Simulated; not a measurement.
# Er2Cl6, PBE +U: a self-consistent calculation at fixed positions

Program: an electronic-structure code (development build), plane waves with its own PAW datasets. The cell is strained, with displaced atoms. It was generated, and needn't be a real material.

## Input

Lengths are in Å, energies in eV and positions fractional. Keys for the starting density, mixing and convergence are left out.

```yaml
crystal:
  lattice:
    - [3.62721, 5.726424, 0.223283]
    - [3.3832, -5.585074, -0.106379]
    - [2.215843, -0.119008, -6.012786]
  atoms:
    - { symbol: Er, position: [0.193305, 0.850151, 0.985096], spin: 3.0 }
    - { symbol: Er, position: [0.818525, 0.172422, 0.999091], spin: 3.0 }
    - { symbol: Cl, position: [0.232335, 0.249782, 0.764861], spin: 0.0 }
    - { symbol: Cl, position: [0.74812, 0.762677, 0.258333], spin: 0.0 }
    - { symbol: Cl, position: [0.428703, 0.054505, 0.245068], spin: 0.0 }
    - { symbol: Cl, position: [0.93219, 0.557776, 0.748389], spin: 0.0 }
    - { symbol: Cl, position: [0.574831, 0.937382, 0.765192], spin: 0.0 }
    - { symbol: Cl, position: [0.080483, 0.42403, 0.233245], spin: 0.0 }
kpoints:
  mp_grid: { grid: [3, 3, 3], shift: [0.0, 0.5, 0.0] }
magnetization:
  spin_polarized: true
scf:
  occupations: { method: gaussian, width: 0.2253 }
  lower_state_search: full
hamiltonian:
  pseudopotentials: { kind: paw }
  xc: pbe
  hubbard:
    projectors: all-electron-ortho-atomic
    sites: [{ species: Er, l: f, u_eff: 3.4 }]
basis:
  ecutwfc: 420
```

## Result

- Free energy: -30667.5126 eV per cell, -3833.4391 eV per atom (its zero depends on the PAW datasets)
- Energy extrapolated to zero smearing: -30667.5126 eV per cell
- Valence electrons: 86
- k-points at the start of the run: 14
- Spin: collinear
- Total spin moment of the cell: about 0.0 μB

Electrons near each atom are the smooth valence density's integral over a sphere (radii in Å: Er 1.40, Cl 1.28). The spheres may overlap, only waves up to 11 Å⁻¹ are summed, and the values aren't ionic charges. The spin moments are the program's own, from other spheres that don't overlap.

| Atom | Electrons | Spin moment, μB |
|---|---|---|
| Er 1 | 19.77 | -2.94 |
| Er 2 | 19.89 | 2.93 |
| Cl 3 | 6.24 | 0.00 |
| Cl 4 | 6.20 | 0.01 |
| Cl 5 | 6.26 | 0.00 |
| Cl 6 | 6.29 | 0.00 |
| Cl 7 | 6.28 | 0.00 |
| Cl 8 | 6.25 | 0.00 |

Long-wave Fourier components of the smooth valence density, as its integral over the cell times exp(-iG·r), in electrons:

| h k l | d, Å | Re | Im |
|---|---|---|---|
| 0 0 1 | 6.042 | 39.7 | 1.80 |
| 1 0 0 | 5.855 | 15.0 | -0.75 |
| 1 -1 0 | 5.646 | -25.3 | 1.50 |
| 0 1 0 | 5.565 | 20.4 | -1.78 |
| 0 1 1 | 4.912 | 20.5 | -2.19 |
| 1 0 1 | 4.904 | 16.3 | 0.23 |
| 1 -1 -1 | 4.244 | -21.9 | 1.68 |
| 1 -1 1 | 4.015 | -18.3 | -1.27 |
| 1 0 -1 | 3.738 | 9.91 | -2.54 |
| 0 1 -1 | 3.582 | 15.9 | -2.26 |
| 1 1 1 | 3.416 | 29.9 | -1.83 |
| 2 -1 0 | 3.356 | -28.8 | 0.34 |
| 1 1 0 | 3.305 | 5.81 | -3.71 |
| 1 -2 0 | 3.192 | -30.0 | -3.21 |

This state isn't known to be the ground state. An open f shell has many self-consistent states, and a run often ends in a higher one.
